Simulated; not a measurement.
# KBr3, PBEsol: a self-consistent calculation at fixed positions

Program: an electronic-structure code (development build), plane waves with its own PAW datasets. The system is an isolated atom, molecule or cluster in a periodic box.

## Input

Lengths are in Å, energies in eV and positions fractional. Keys for the starting density, mixing and convergence are left out.

```yaml
crystal:
  lattice:
    - [13.09711, 0.0, 0.0]
    - [0.0, 12.561589, 0.0]
    - [0.0, 0.0, 14.102539]
  atoms:
    - { symbol: K, position: [0.457059846, 0.391828237, 0.520728289] }
    - { symbol: Br, position: [0.363040082, 0.621482934, 0.552496069] }
    - { symbol: Br, position: [0.636959918, 0.394086838, 0.662842582] }
    - { symbol: Br, position: [0.544662857, 0.378517066, 0.337157418] }
kpoints:
  mp_grid: { grid: [1, 1, 1], shift: [0.0, 0.0, 0.0] }
magnetization:
  spin_polarized: false
scf:
  occupations: { method: fermi_dirac }
  lower_state_search: "off"
hamiltonian:
  pseudopotentials: { kind: paw }
  xc: pbesol
basis:
  ecutwfc: 420
```

## Result

- Free energy: -9725.4017 eV per cell, -2431.3504 eV per atom (its zero depends on the PAW datasets)
- Energy extrapolated to zero smearing: -9725.1099 eV per cell
- Valence electrons: 30
- k-points at the start of the run: 1
- Spin: not polarised

Electrons near each atom are the smooth valence density's integral over a sphere (radii in Å: K 1.40, Br 1.40). The spheres may overlap, only waves up to 11 Å⁻¹ are summed, and the values aren't ionic charges.

| Atom | Electrons |
|---|---|
| K 1 | 7.85 |
| Br 2 | 5.83 |
| Br 3 | 5.84 |
| Br 4 | 5.88 |

Long-wave Fourier components of the smooth valence density, as its integral over the cell times exp(-iG·r), in electrons:

| h k l | d, Å | Re | Im |
|---|---|---|---|
| 0 0 1 | 14.102 | -21.8 | 3.27 |
| 1 0 0 | 13.097 | -23.4 | -0.25 |
| 0 1 0 | 12.562 | -21.6 | -9.32 |
| 1 0 1 | 9.597 | 16.4 | 2.59 |
| 1 0 -1 | 9.597 | 18.0 | 3.87 |
| 0 1 1 | 9.380 | 14.5 | 2.45 |
| 0 1 -1 | 9.380 | 17.0 | 7.80 |
| 1 1 0 | 9.066 | 23.2 | 8.83 |
| 1 -1 0 | 9.066 | 10.5 | -8.75 |
| 1 1 1 | 7.626 | -13.9 | -4.58 |
| 1 1 -1 | 7.626 | -18.9 | -10.8 |
| 1 -1 1 | 7.626 | -9.40 | 1.60 |
| 1 -1 -1 | 7.626 | -7.57 | 4.84 |
| 0 0 2 | 7.051 | 6.59 | -5.62 |

This state isn't known to be the ground state.
